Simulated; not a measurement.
# Mo2Rh5Ir, PBEsol: a self-consistent calculation at fixed positions

Program: an electronic-structure code (development build), plane waves with its own PAW datasets. The cell is a crystal's, with a point defect. It was generated, and needn't be a real material.

## Input

Lengths are in Å, energies in eV and positions fractional. Keys for the starting density, mixing and convergence are left out.

```yaml
crystal:
  lattice:
    - [2.784208, 4.826947, 0.012984]
    - [-2.791074, 4.830911, 0.003228]
    - [0.007778, 0.007463, 4.422217]
  atoms:
    - { symbol: Mo, position: [0.326962, 0.291473, 0.254711] }
    - { symbol: Mo, position: [0.675848, 0.682699, 0.737281] }
    - { symbol: Rh, position: [0.841141, 0.837067, 0.287011] }
    - { symbol: Rh, position: [0.172466, 0.631867, 0.796426] }
    - { symbol: Rh, position: [0.351476, 0.873609, 0.251721] }
    - { symbol: Rh, position: [0.137768, 0.23968, 0.768522] }
    - { symbol: Ir, position: [0.853599, 0.290334, 0.208123] }
    - { symbol: Rh, position: [0.638, 0.175535, 0.776907] }
kpoints:
  mp_grid: { grid: [4, 4, 4], shift: [0.0, 0.5, 0.5] }
magnetization:
  spin_polarized: false
scf:
  occupations: { method: fermi_dirac, width: 0.0483 }
  lower_state_search: "off"
hamiltonian:
  pseudopotentials: { kind: paw }
  xc: pbesol
basis:
  ecutwfc: 420
```

## Result

- Free energy: -53286.3480 eV per cell, -6660.7935 eV per atom (its zero depends on the PAW datasets)
- Energy extrapolated to zero smearing: -53286.3222 eV per cell
- Valence electrons: 130
- k-points at the start of the run: 32
- Spin: not polarised

Electrons near each atom are the smooth valence density's integral over a sphere (radii in Å: Mo 1.40, Rh 1.40, Ir 1.40). The spheres may overlap, only waves up to 11 Å⁻¹ are summed, and the values aren't ionic charges.

| Atom | Electrons |
|---|---|
| Mo 1 | 13.08 |
| Mo 2 | 12.69 |
| Rh 3 | 16.47 |
| Rh 4 | 16.53 |
| Rh 5 | 16.56 |
| Rh 6 | 16.88 |
| Ir 7 | 16.17 |
| Rh 8 | 16.53 |

Long-wave Fourier components of the smooth valence density, as its integral over the cell times exp(-iG·r), in electrons:

| h k l | d, Å | Re | Im |
|---|---|---|---|
| 0 1 0 | 4.832 | 4.21 | -7.99 |
| 1 1 0 | 4.829 | -10.3 | 3.38 |
| 1 0 0 | 4.825 | 4.18 | -0.95 |
| 0 0 1 | 4.422 | 6.77 | 0.38 |
| 1 0 1 | 3.268 | 5.22 | -2.87 |
| 1 1 1 | 3.267 | -5.84 | -2.65 |
| 0 1 -1 | 3.264 | -8.37 | 8.01 |
| 0 1 1 | 3.260 | 2.17 | -20.1 |
| 1 1 -1 | 3.256 | 14.5 | 2.38 |
| 1 0 -1 | 3.253 | -1.44 | -2.61 |
| 1 2 0 | 2.790 | -4.10 | -3.06 |
| 1 -1 0 | 2.788 | -5.81 | 6.79 |
| 2 1 0 | 2.786 | -5.64 | 6.25 |
| 0 2 0 | 2.416 | -34.0 | 1.92 |

This state isn't known to be the ground state.
